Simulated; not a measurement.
# Br4, r2SCANh: a self-consistent calculation at fixed positions

Program: an electronic-structure code (development build), plane waves with its own PAW datasets. The cell is strained, with displaced atoms. It was generated, and needn't be a real material.

## Input

Lengths are in Å, energies in eV and positions fractional. Keys for the starting density, mixing and convergence are left out.

```yaml
crystal:
  lattice:
    - [3.221572, 2.181765, 0.020936]
    - [3.273804, -2.258113, 0.020923]
    - [-0.05475, -2.4e-05, -8.476973]
  atoms:
    - { symbol: Br, position: [0.171773, 0.813626, 0.851195] }
    - { symbol: Br, position: [0.392922, 0.567181, 0.381514] }
    - { symbol: Br, position: [0.852006, 0.133612, 0.128261] }
    - { symbol: Br, position: [0.613209, 0.398271, 0.58854] }
kpoints:
  mp_grid: { grid: [3, 3, 1], shift: [0, 0, 0] }
magnetization:
  spin_polarized: false
scf:
  occupations: { method: fermi_dirac }
hamiltonian:
  pseudopotentials: { kind: paw }
  xc: r2scanh
basis:
  ecutwfc: 500
```

## Result

The hybrid ran on the mesh above. Its free energy and density were then corrected to a 5×5×2 mesh, by adding the change that an r2SCAN run showed between the two meshes.

- Free energy: -11168.3030 eV per cell, -2792.0758 eV per atom (its zero depends on the PAW datasets)
- Valence electrons: 28
- k-points at the start of the run: 5
- Spin: not polarised

Electrons near each atom are the smooth valence density's integral over a sphere (radii in Å: Br 1.40). The spheres may overlap, only waves up to 11 Å⁻¹ are summed, and the values aren't ionic charges.

| Atom | Electrons |
|---|---|
| Br 1 | 5.86 |
| Br 2 | 6.47 |
| Br 3 | 5.87 |
| Br 4 | 6.47 |

Long-wave Fourier components of the smooth valence density, as its integral over the cell times exp(-iG·r), in electrons:

| h k l | d, Å | Re | Im |
|---|---|---|---|
| 0 0 1 | 8.476 | -1.67 | -0.40 |
| 0 0 2 | 4.238 | 0.79 | 0.24 |
| 0 1 0 | 3.705 | -2.40 | -0.03 |
| 1 0 0 | 3.625 | -1.69 | -0.18 |
| 0 1 -1 | 3.404 | 9.29 | 0.71 |
| 0 1 1 | 3.386 | 4.46 | 0.85 |
| 1 0 -1 | 3.342 | 4.47 | -0.45 |
| 1 0 1 | 3.324 | 7.97 | 0.05 |
| 1 1 0 | 3.247 | 12.2 | 1.10 |
| 1 1 -1 | 3.045 | -1.32 | 0.12 |
| 1 1 1 | 3.019 | -0.30 | -0.15 |
| 0 0 3 | 2.825 | -2.52 | -0.31 |
| 0 1 -2 | 2.800 | 4.72 | 0.03 |
| 0 1 2 | 2.780 | -7.81 | -2.38 |

This state isn't known to be the ground state.
